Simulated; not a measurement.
# Nb2MnBa3O9, PBE: a self-consistent calculation at fixed positions

Program: an electronic-structure code (development build), plane waves with its own PAW datasets. The cell matches entry 1528696 of the Crystallography Open Database, at 1.034 times its volume per atom.

## Input

Lengths are in Å, energies in eV and positions fractional. Keys for the starting density, mixing and convergence are left out.

```yaml
crystal:
  lattice:
    - [2.939165, 5.090771, 0.0]
    - [-2.939155, 5.090771, 0.0]
    - [0.0, 0.0, 7.224587]
  atoms:
    - { symbol: Nb, position: [0.3333, 0.3334, 0.174] }
    - { symbol: Nb, position: [0.6667, 0.6666, 0.826] }
    - { symbol: Mn, position: [0.0, 0.0, 0.5] }
    - { symbol: Ba, position: [0.0, 0.0, 0.0] }
    - { symbol: Ba, position: [0.3333, 0.3334, 0.6659] }
    - { symbol: Ba, position: [0.6667, 0.6666, 0.3341] }
    - { symbol: O, position: [0.5, 0.5, 0.0] }
    - { symbol: O, position: [0.0, 0.5, 0.0] }
    - { symbol: O, position: [0.5, 1.0, 0.0] }
    - { symbol: O, position: [0.1732, 0.1732, 0.3216] }
    - { symbol: O, position: [0.6536, 0.1732, 0.3216] }
    - { symbol: O, position: [0.1732, 0.6536, 0.3216] }
    - { symbol: O, position: [0.3464, 0.8268, 0.6784] }
    - { symbol: O, position: [0.8268, 0.8268, 0.6784] }
    - { symbol: O, position: [0.8268, 0.3464, 0.6784] }
kpoints:
  mp_grid: { grid: [4, 4, 3], shift: [0.0, 0.0, 0.5] }
magnetization:
  spin_polarized: false
scf:
  occupations: { method: fermi_dirac }
  lower_state_search: "off"
hamiltonian:
  pseudopotentials: { kind: paw }
  xc: pbe
basis:
  ecutwfc: 420
```

## Result

- Free energy: -35975.9533 eV per cell, -2398.3969 eV per atom (its zero depends on the PAW datasets)
- Energy extrapolated to zero smearing: -35975.8471 eV per cell
- Valence electrons: 125
- k-points at the start of the run: 17
- Spin: not polarised

Electrons near each atom are the smooth valence density's integral over a sphere (radii in Å: Nb 1.40, Mn 1.40, Ba 1.40, O 0.95). The spheres may overlap, only waves up to 11 Å⁻¹ are summed, and the values aren't ionic charges.

| Atom | Electrons |
|---|---|
| Nb 1 | 11.92 |
| Nb 2 | 11.92 |
| Mn 3 | 14.25 |
| Ba 4 | 7.38 |
| Ba 5 | 7.37 |
| Ba 6 | 7.37 |
| O 7 | 5.69 |
| O 8 | 5.69 |
| O 9 | 5.69 |
| O 10 | 5.68 |
| O 11 | 5.68 |
| O 12 | 5.68 |
| O 13 | 5.68 |
| O 14 | 5.68 |
| O 15 | 5.68 |

Long-wave Fourier components of the smooth valence density, as its integral over the cell times exp(-iG·r), in electrons:

| h k l | d, Å | Re | Im |
|---|---|---|---|
| 0 0 1 | 7.225 | -1.29 | 0.00 |
| 1 0 0 | 5.091 | 1.47 | 0.00 |
| 1 1 0 | 5.091 | 1.47 | 0.00 |
| 0 1 0 | 5.091 | 1.45 | 0.00 |
| 1 0 1 | 4.161 | -29.1 | 0.00 |
| 1 0 -1 | 4.161 | -0.44 | 0.00 |
| 1 1 1 | 4.161 | -0.44 | 0.00 |
| 1 1 -1 | 4.161 | -29.1 | 0.00 |
| 0 1 1 | 4.161 | -29.1 | 0.00 |
| 0 1 -1 | 4.161 | -0.44 | 0.00 |
| 0 0 2 | 3.612 | -1.32 | 0.00 |
| 1 0 2 | 2.946 | 4.97 | 0.00 |
| 1 0 -2 | 2.946 | 20.0 | 0.00 |
| 1 1 2 | 2.946 | 20.0 | 0.00 |

This state isn't known to be the ground state.
